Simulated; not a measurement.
# Co, PBE: a self-consistent calculation at fixed positions

Program: an electronic-structure code (development build), plane waves with its own PAW datasets. The system is an isolated atom, molecule or cluster in a periodic box.

## Input

Lengths are in Å, energies in eV and positions fractional. Keys for the starting density, mixing and convergence are left out.

```yaml
crystal:
  lattice:
    - [11.520785, 0.0, 0.0]
    - [0.0, 11.734978, 0.0]
    - [0.0, 0.0, 11.622398]
  atoms:
    - { symbol: Co, position: [0.328535, 0.320221, 0.166339] }
kpoints:
  mp_grid: { grid: [1, 1, 1], shift: [0.0, 0.0, 0.0] }
magnetization:
  spin_polarized: false
scf:
  occupations: { method: fermi_dirac }
  lower_state_search: "off"
hamiltonian:
  pseudopotentials: { kind: paw }
  xc: pbe
basis:
  ecutwfc: 420
```

## Result

- Free energy: -5119.7224 eV per cell, -5119.7224 eV per atom (its zero depends on the PAW datasets)
- Energy extrapolated to zero smearing: -5119.3964 eV per cell
- Valence electrons: 17
- k-points at the start of the run: 1
- Spin: not polarised

Electrons near each atom are the smooth valence density's integral over a sphere (radii in Å: Co 1.39). The spheres may overlap, only waves up to 11 Å⁻¹ are summed, and the values aren't ionic charges.

| Atom | Electrons |
|---|---|
| Co 1 | 15.76 |

Long-wave Fourier components of the smooth valence density, as its integral over the cell times exp(-iG·r), in electrons:

| h k l | d, Å | Re | Im |
|---|---|---|---|
| 0 1 0 | 11.735 | -7.07 | -15.0 |
| 0 0 1 | 11.622 | 8.31 | -14.3 |
| 1 0 0 | 11.521 | -7.84 | -14.6 |
| 0 1 1 | 8.258 | -16.1 | -1.36 |
| 0 1 -1 | 8.258 | 9.18 | -13.3 |
| 1 1 0 | 8.221 | -9.59 | 13.0 |
| 1 -1 0 | 8.221 | 16.1 | -0.84 |
| 1 0 1 | 8.182 | -16.1 | -0.52 |
| 1 0 -1 | 8.182 | 8.46 | -13.7 |
| 1 1 1 | 6.712 | 6.27 | 14.5 |
| 1 1 -1 | 6.712 | -15.7 | -1.74 |
| 1 -1 1 | 6.712 | 7.19 | -14.0 |
| 1 -1 -1 | 6.712 | 8.62 | 13.2 |
| 0 2 0 | 5.867 | -9.81 | 11.9 |

This state isn't known to be the ground state.
